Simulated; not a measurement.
# H8Ru2Mg4, PBE: a self-consistent calculation at fixed positions

Program: an electronic-structure code (development build), plane waves with its own PAW datasets. The cell is strained, with displaced atoms. It was generated, and needn't be a real material.

## Input

Lengths are in Å, energies in eV and positions fractional. Keys for the starting density, mixing and convergence are left out.

```yaml
crystal:
  lattice:
    - [3.431906, 4.304866, -0.212336]
    - [3.340278, -4.228553, -0.057558]
    - [0.18584, 0.088761, -4.889892]
  atoms:
    - { symbol: H, position: [0.307854, 0.697936, 0.481209] }
    - { symbol: H, position: [0.689059, 0.257038, 0.018076] }
    - { symbol: H, position: [0.73395, 0.314099, 0.509508] }
    - { symbol: H, position: [0.277442, 0.697631, 0.006808] }
    - { symbol: Ru, position: [0.139451, 0.854216, 0.737533] }
    - { symbol: Ru, position: [0.847283, 0.136459, 0.25778] }
    - { symbol: H, position: [0.876634, 0.650546, 0.74897] }
    - { symbol: H, position: [0.103755, 0.399611, 0.234113] }
    - { symbol: H, position: [0.643881, 0.854686, 0.275984] }
    - { symbol: H, position: [0.373287, 0.148587, 0.747761] }
    - { symbol: Mg, position: [0.609083, 0.914416, 0.739838] }
    - { symbol: Mg, position: [0.379581, 0.106867, 0.255277] }
    - { symbol: Mg, position: [0.895451, 0.648339, 0.241951] }
    - { symbol: Mg, position: [0.057846, 0.357122, 0.716022] }
kpoints:
  mp_grid: { grid: [4, 4, 4], shift: [0.0, 0.5, 0.0] }
magnetization:
  spin_polarized: false
scf:
  occupations: { method: fermi_dirac }
  lower_state_search: "off"
hamiltonian:
  pseudopotentials: { kind: paw }
  xc: pbe
basis:
  ecutwfc: 420
```

## Result

- Free energy: -19582.6462 eV per cell, -1398.7604 eV per atom (its zero depends on the PAW datasets)
- Energy extrapolated to zero smearing: -19582.6443 eV per cell
- Valence electrons: 80
- k-points at the start of the run: 32
- Spin: not polarised

Electrons near each atom are the smooth valence density's integral over a sphere (radii in Å: H 0.66, Ru 1.40, Mg 1.40). The spheres may overlap, only waves up to 11 Å⁻¹ are summed, and the values aren't ionic charges.

| Atom | Electrons |
|---|---|
| H 1 | 0.64 |
| H 2 | 0.69 |
| H 3 | 0.68 |
| H 4 | 0.63 |
| Ru 5 | 15.43 |
| Ru 6 | 15.54 |
| H 7 | 0.75 |
| H 8 | 0.68 |
| H 9 | 0.73 |
| H 10 | 0.67 |
| Mg 11 | 9.12 |
| Mg 12 | 9.06 |
| Mg 13 | 9.13 |
| Mg 14 | 9.11 |

Long-wave Fourier components of the smooth valence density, as its integral over the cell times exp(-iG·r), in electrons:

| h k l | d, Å | Re | Im |
|---|---|---|---|
| 1 0 0 | 5.348 | 17.9 | 2.56 |
| 0 1 0 | 5.245 | 19.8 | -0.09 |
| 0 0 1 | 4.876 | -3.97 | -0.37 |
| 1 -1 0 | 4.264 | -14.8 | -0.70 |
| 1 0 1 | 3.762 | 14.1 | 1.94 |
| 0 1 1 | 3.642 | -14.6 | 1.12 |
| 0 1 -1 | 3.505 | 12.9 | 0.92 |
| 1 0 -1 | 3.463 | -16.1 | -0.56 |
| 1 1 0 | 3.378 | -7.22 | 0.62 |
| 1 -1 1 | 3.267 | -4.43 | -4.99 |
| 1 -1 -1 | 3.156 | 6.40 | 1.25 |
| 1 1 1 | 2.883 | 4.62 | 2.07 |
| 1 1 -1 | 2.682 | -3.49 | 0.42 |
| 2 0 0 | 2.674 | 1.87 | 1.89 |

This state isn't known to be the ground state.
